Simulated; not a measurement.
# Pb2OsAsO6, a composed functional: a self-consistent calculation at fixed positions

Program: an electronic-structure code (development build), plane waves with its own PAW datasets. The cell is a known structure type with other elements put in, then strained and with its atoms displaced. It was generated, and needn't be a real material.

## Input

Lengths are in Å, energies in eV and positions fractional. Keys for the starting density, mixing and convergence are left out.

```yaml
crystal:
  lattice:
    - [-2.557577, 2.495207, 3.860834]
    - [2.741201, -2.708039, 4.141254]
    - [2.617299, 2.767761, -4.011374]
  atoms:
    - { symbol: Pb, position: [0.223136, 0.738243, 0.504931] }
    - { symbol: Pb, position: [0.771024, 0.286231, 0.50512] }
    - { symbol: Os, position: [0.053693, 0.028334, 0.03711] }
    - { symbol: As, position: [0.49663, 0.504311, 0.972829] }
    - { symbol: O, position: [0.268077, 0.280643, 0.548423] }
    - { symbol: O, position: [0.287422, 0.754375, 0.041906] }
    - { symbol: O, position: [0.722207, 0.763698, 0.484365] }
    - { symbol: O, position: [0.748681, 0.263282, 0.012728] }
    - { symbol: O, position: [0.237213, 0.260169, 0.992315] }
    - { symbol: O, position: [0.765674, 0.729842, 0.990279] }
kpoints:
  mp_grid: { grid: [4, 4, 5], shift: [0.0, 0.0, 0.5] }
magnetization:
  spin_polarized: false
scf:
  occupations: { method: fermi_dirac, width: 0.0104 }
  lower_state_search: "off"
hamiltonian:
  pseudopotentials: { kind: paw }
  xc: { exchange: { b88: 0.6, rpw86: 0.4 }, correlation: lyp }
basis:
  ecutwfc: 420
```

## Result

- Free energy: -43617.6407 eV per cell, -4361.7641 eV per atom (its zero depends on the PAW datasets)
- Energy extrapolated to zero smearing: -43617.6391 eV per cell
- Valence electrons: 95
- k-points at the start of the run: 42
- Spin: not polarised

Electrons near each atom are the smooth valence density's integral over a sphere (radii in Å: Pb 1.40, Os 1.40, As 1.40, O 0.95). The spheres may overlap, only waves up to 11 Å⁻¹ are summed, and the values aren't ionic charges.

| Atom | Electrons |
|---|---|
| Pb 1 | 11.92 |
| Pb 2 | 11.93 |
| Os 3 | 15.58 |
| As 4 | 16.50 |
| O 5 | 6.03 |
| O 6 | 5.93 |
| O 7 | 5.72 |
| O 8 | 5.81 |
| O 9 | 5.81 |
| O 10 | 5.75 |

Long-wave Fourier components of the smooth valence density, as its integral over the cell times exp(-iG·r), in electrons:

| h k l | d, Å | Re | Im |
|---|---|---|---|
| 0 1 0 | 4.549 | -5.00 | -1.48 |
| 0 1 -1 | 4.508 | -0.45 | 2.73 |
| 1 0 -1 | 4.351 | -2.77 | 0.16 |
| 1 0 0 | 4.282 | 0.39 | -3.88 |
| 1 1 -1 | 3.993 | 14.3 | -4.36 |
| 0 0 1 | 3.797 | 13.5 | -0.21 |
| 1 -1 0 | 3.705 | 13.5 | -1.02 |
| 0 2 -1 | 2.820 | 22.3 | -6.85 |
| 1 1 -2 | 2.760 | 21.6 | -2.11 |
| 1 1 0 | 2.743 | 20.8 | -5.58 |
| 1 -1 -1 | 2.676 | 21.9 | -2.86 |
| 1 -1 1 | 2.628 | 21.3 | 1.14 |
| 2 0 -1 | 2.623 | 20.0 | -1.32 |
| 1 2 -1 | 2.431 | 3.23 | -1.93 |

This state isn't known to be the ground state.
